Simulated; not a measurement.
# Pt2Si2Li, PBE: a self-consistent calculation at fixed positions

Program: an electronic-structure code (development build), plane waves with its own PAW datasets. The cell is a known structure type with other elements put in, then strained and with its atoms displaced. It was generated, and needn't be a real material.

## Input

Lengths are in Å, energies in eV and positions fractional. Keys for the starting density, mixing and convergence are left out.

```yaml
crystal:
  lattice:
    - [0.106673, 3.995322, -0.044845]
    - [3.698708, 0.106673, -0.070721]
    - [1.984394, 2.102807, -4.724506]
  atoms:
    - { symbol: Pt, position: [0.80655, 0.35274, 0.46575] }
    - { symbol: Pt, position: [0.261164, 0.787027, 0.52916] }
    - { symbol: Si, position: [0.341958, 0.403045, 0.273161] }
    - { symbol: Si, position: [0.597602, 0.565375, 0.745572] }
    - { symbol: Li, position: [0.000671, 0.98921, 0.998106] }
kpoints:
  mp_grid: { grid: [5, 5, 4], shift: [0.5, 0.5, 0.5] }
magnetization:
  spin_polarized: false
scf:
  occupations: { method: fermi_dirac }
  lower_state_search: "off"
hamiltonian:
  pseudopotentials: { kind: paw }
  xc: pbe
basis:
  ecutwfc: 420
```

## Result

- Free energy: -26518.9714 eV per cell, -5303.7943 eV per atom (its zero depends on the PAW datasets)
- Energy extrapolated to zero smearing: -26518.9393 eV per cell
- Valence electrons: 47
- k-points at the start of the run: 50
- Spin: not polarised

Electrons near each atom are the smooth valence density's integral over a sphere (radii in Å: Pt 1.40, Si 1.40, Li 1.40). The spheres may overlap, only waves up to 11 Å⁻¹ are summed, and the values aren't ionic charges.

| Atom | Electrons |
|---|---|
| Pt 1 | 18.10 |
| Pt 2 | 17.86 |
| Si 3 | 5.36 |
| Si 4 | 5.58 |
| Li 5 | 2.83 |

Long-wave Fourier components of the smooth valence density, as its integral over the cell times exp(-iG·r), in electrons:

| h k l | d, Å | Re | Im |
|---|---|---|---|
| 0 0 1 | 4.663 | -26.3 | -0.40 |
| 1 0 1 | 3.696 | 1.22 | -0.57 |
| 1 0 0 | 3.641 | 3.27 | -1.22 |
| 0 1 1 | 3.476 | 0.90 | 0.06 |
| 0 1 0 | 3.392 | -5.14 | 2.02 |
| 1 1 1 | 2.788 | -12.6 | 12.6 |
| 1 -1 0 | 2.639 | -15.5 | -4.30 |
| 1 0 2 | 2.478 | -1.80 | 1.00 |
| 1 1 2 | 2.438 | 15.2 | -10.1 |
| 1 0 -1 | 2.428 | -3.19 | 1.51 |
| 0 1 2 | 2.421 | 5.44 | -1.11 |
| 1 1 0 | 2.350 | 13.9 | -9.28 |
| 0 1 -1 | 2.338 | 7.84 | -2.60 |
| 0 0 2 | 2.332 | 15.8 | 0.60 |

This state isn't known to be the ground state.
